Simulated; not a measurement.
# Rh3Pa, r2SCAN: a self-consistent calculation at fixed positions

Program: an electronic-structure code (development build), plane waves with its own PAW datasets. The cell is a known structure type with other elements put in, then strained and with its atoms displaced. It was generated, and needn't be a real material.

## Input

Lengths are in Å, energies in eV and positions fractional. Keys for the starting density, mixing and convergence are left out.

```yaml
crystal:
  lattice:
    - [4.118061, -0.112073, 0.092126]
    - [-0.112073, 4.14109, -0.068501]
    - [0.092126, -0.068501, 3.999819]
  atoms:
    - { symbol: Rh, position: [0.061912, 0.495079, 0.500901] }
    - { symbol: Rh, position: [0.433452, 0.989062, 0.508406] }
    - { symbol: Rh, position: [0.519696, 0.438165, 0.04158] }
    - { symbol: Pa, position: [0.996458, 0.060563, 0.017364] }
kpoints:
  mp_grid: { grid: [5, 4, 5], shift: [0.0, 0.0, 0.5] }
magnetization:
  spin_polarized: false
scf:
  occupations: { method: fermi_dirac }
  lower_state_search: "off"
hamiltonian:
  pseudopotentials: { kind: paw }
  xc: r2scan
basis:
  ecutwfc: 500
```

## Result

- Free energy: -32905.7083 eV per cell, -8226.4271 eV per atom (its zero depends on the PAW datasets)
- Energy extrapolated to zero smearing: -32905.6425 eV per cell
- Valence electrons: 64
- k-points at the start of the run: 51
- Spin: not polarised

Electrons near each atom are the smooth valence density's integral over a sphere (radii in Å: Rh 1.40, Pa 1.40). The spheres may overlap, only waves up to 11 Å⁻¹ are summed, and the values aren't ionic charges.

| Atom | Electrons |
|---|---|
| Rh 1 | 16.58 |
| Rh 2 | 16.55 |
| Rh 3 | 16.58 |
| Pa 4 | 10.07 |

Long-wave Fourier components of the smooth valence density, as its integral over the cell times exp(-iG·r), in electrons:

| h k l | d, Å | Re | Im |
|---|---|---|---|
| 0 1 0 | 4.135 | -5.44 | -7.34 |
| 1 0 0 | 4.111 | -5.62 | -8.58 |
| 0 0 1 | 3.995 | -6.39 | -3.38 |
| 1 -1 0 | 2.996 | -6.25 | -2.76 |
| 1 0 1 | 2.930 | -5.22 | 11.3 |
| 0 1 -1 | 2.920 | -3.99 | -8.51 |
| 1 1 0 | 2.841 | -4.84 | -0.11 |
| 0 1 1 | 2.829 | -6.46 | -3.24 |
| 1 0 -1 | 2.804 | -6.37 | 7.53 |
| 1 -1 1 | 2.463 | 25.6 | -6.35 |
| 1 -1 -1 | 2.336 | 25.4 | -0.90 |
| 1 1 1 | 2.325 | 25.7 | -0.56 |
| 1 1 -1 | 2.306 | 24.1 | 4.88 |
| 0 2 0 | 2.067 | 20.1 | 5.12 |

This state isn't known to be the ground state.
